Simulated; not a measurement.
# Ho8Au4, PBE: a self-consistent calculation at fixed positions

Program: an electronic-structure code (development build), plane waves with its own PAW datasets. The cell is a slab in vacuum. It was generated, and needn't be a real material.

## Input

Lengths are in Å, energies in eV and positions fractional. Keys for the starting density, mixing and convergence are left out.

```yaml
crystal:
  lattice:
    - [8.880163, 0.0, 0.0]
    - [-0.149363, -4.702814, 0.0]
    - [0.0, 0.0, 17.521159]
  atoms:
    - { symbol: Ho, position: [0.826394, 0.256014, 0.327026] }
    - { symbol: Ho, position: [0.285539, 0.743198, 0.156671] }
    - { symbol: Ho, position: [0.640106, 0.271043, 0.167174] }
    - { symbol: Ho, position: [0.154717, 0.745966, 0.360562] }
    - { symbol: Ho, position: [0.058699, 0.231943, 0.094818] }
    - { symbol: Ho, position: [0.568127, 0.728, 0.013874] }
    - { symbol: Ho, position: [0.41187, 0.305762, 0.307005] }
    - { symbol: Ho, position: [0.886839, 0.726514, 0.216192] }
    - { symbol: Au, position: [0.108016, 0.355672, 0.256701] }
    - { symbol: Au, position: [0.606362, 0.793948, 0.245545] }
    - { symbol: Au, position: [0.388935, 0.275428, 0.070797] }
    - { symbol: Au, position: [0.862382, 0.68519, 0.045442] }
kpoints:
  mp_grid: { grid: [2, 4, 1], shift: [0.5, 0.5, 0.0] }
magnetization:
  spin_polarized: false
scf:
  occupations: { method: fermi_dirac }
  lower_state_search: "off"
hamiltonian:
  pseudopotentials: { kind: paw }
  xc: pbe
basis:
  ecutwfc: 420
```

## Result

- Free energy: -143134.7468 eV per cell, -11927.8956 eV per atom (its zero depends on the PAW datasets)
- Energy extrapolated to zero smearing: -143132.0605 eV per cell
- Valence electrons: 244
- k-points at the start of the run: 4
- Spin: not polarised

Electrons near each atom are the smooth valence density's integral over a sphere (radii in Å: Ho 1.40, Au 1.40). The spheres may overlap, only waves up to 11 Å⁻¹ are summed, and the values aren't ionic charges.

| Atom | Electrons |
|---|---|
| Ho 1 | 19.03 |
| Ho 2 | 19.01 |
| Ho 3 | 19.17 |
| Ho 4 | 19.03 |
| Ho 5 | 18.99 |
| Ho 6 | 18.99 |
| Ho 7 | 19.00 |
| Ho 8 | 19.25 |
| Au 9 | 18.10 |
| Au 10 | 18.06 |
| Au 11 | 17.97 |
| Au 12 | 17.87 |

Long-wave Fourier components of the smooth valence density, as its integral over the cell times exp(-iG·r), in electrons:

| h k l | d, Å | Re | Im |
|---|---|---|---|
| 0 0 1 | 17.521 | 68.3 | -173 |
| 1 0 0 | 8.876 | -0.20 | 2.75 |
| 0 0 2 | 8.761 | -48.0 | -39.7 |
| 1 0 1 | 7.918 | -16.9 | 4.27 |
| 1 0 -1 | 7.918 | -14.1 | 17.8 |
| 1 0 2 | 6.235 | -5.36 | 6.90 |
| 1 0 -2 | 6.235 | -12.9 | -9.45 |
| 0 0 3 | 5.840 | 32.3 | -4.62 |
| 1 0 3 | 4.879 | -23.5 | -4.39 |
| 1 0 -3 | 4.879 | 20.1 | 10.2 |
| 0 1 0 | 4.703 | -26.9 | 2.55 |
| 0 1 1 | 4.542 | -16.3 | 29.0 |
| 0 1 -1 | 4.542 | 0.94 | -7.96 |
| 2 0 0 | 4.438 | 6.18 | -2.95 |

This state isn't known to be the ground state.
